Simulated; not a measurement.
# Ge2Co2As2F2, PBE +U: a self-consistent calculation at fixed positions

Program: an electronic-structure code (development build), plane waves with its own PAW datasets. The cell is a known structure type with other elements put in, then strained and with its atoms displaced. It was generated, and needn't be a real material.

## Input

Lengths are in Å, energies in eV and positions fractional. Keys for the starting density, mixing and convergence are left out.

```yaml
crystal:
  lattice:
    - [3.748732, -0.07967, 0.007855]
    - [-0.07967, 3.738216, -0.017503]
    - [0.016376, -0.036489, 7.891246]
  atoms:
    - { symbol: Ge, position: [0.229676, 0.223288, 0.134277], spin: 0.0 }
    - { symbol: Ge, position: [0.754228, 0.738144, 0.861478], spin: 0.0 }
    - { symbol: Co, position: [0.763346, 0.247934, 0.508191], spin: 3.0 }
    - { symbol: Co, position: [0.232877, 0.754627, 0.485802], spin: -3.0 }
    - { symbol: As, position: [0.25389, 0.219144, 0.65063], spin: 0.0 }
    - { symbol: As, position: [0.732108, 0.718794, 0.335737], spin: 0.0 }
    - { symbol: F, position: [0.744517, 0.260516, 0.983241], spin: 0.0 }
    - { symbol: F, position: [0.243826, 0.70115, 0.992049], spin: 0.0 }
kpoints:
  mp_grid: { grid: [5, 5, 3], shift: [0.5, 0.5, 0.0] }
magnetization:
  spin_polarized: true
scf:
  occupations: { method: fermi_dirac }
hamiltonian:
  pseudopotentials: { kind: paw }
  xc: pbe
  hubbard:
    projectors: all-electron-ortho-atomic
    sites: [{ species: Co, l: d, u_eff: 4.92 }]
basis:
  ecutwfc: 420
```

## Result

- Free energy: -30162.0962 eV per cell, -3770.2620 eV per atom (its zero depends on the PAW datasets)
- Energy extrapolated to zero smearing: -30162.0526 eV per cell
- Valence electrons: 106
- k-points at the start of the run: 38
- Spin: collinear
- Total spin moment of the cell: about 0.0 μB

Electrons near each atom are the smooth valence density's integral over a sphere (radii in Å: Ge 1.40, Co 1.39, As 1.40, F 0.96). The spheres may overlap, only waves up to 11 Å⁻¹ are summed, and the values aren't ionic charges. The spin moments are the program's own, from other spheres that don't overlap.

| Atom | Electrons | Spin moment, μB |
|---|---|---|
| Ge 1 | 12.57 | 0.00 |
| Ge 2 | 12.71 | 0.00 |
| Co 3 | 17.30 | 1.55 |
| Co 4 | 17.31 | -1.55 |
| As 5 | 14.74 | -0.01 |
| As 6 | 14.58 | 0.00 |
| F 7 | 6.77 | 0.00 |
| F 8 | 6.77 | 0.00 |

Long-wave Fourier components of the smooth valence density, as its integral over the cell times exp(-iG·r), in electrons:

| h k l | d, Å | Re | Im |
|---|---|---|---|
| 0 0 1 | 7.891 | -17.3 | 0.00 |
| 0 0 2 | 3.946 | 27.2 | 2.01 |
| 1 0 0 | 3.746 | 2.75 | 0.06 |
| 0 1 0 | 3.736 | -0.59 | -0.15 |
| 1 0 1 | 3.389 | -0.21 | 0.56 |
| 0 1 -1 | 3.388 | -6.85 | -1.06 |
| 1 0 -1 | 3.379 | -1.22 | 0.59 |
| 0 1 1 | 3.364 | 2.52 | 1.96 |
| 0 1 -2 | 2.725 | 36.2 | 3.46 |
| 1 0 2 | 2.722 | -29.4 | -3.38 |
| 1 0 -2 | 2.711 | 34.7 | -0.39 |
| 1 -1 0 | 2.703 | 2.73 | -3.72 |
| 0 1 2 | 2.700 | -38.3 | -7.86 |
| 0 0 3 | 2.630 | -10.2 | 2.70 |

This state isn't known to be the ground state.
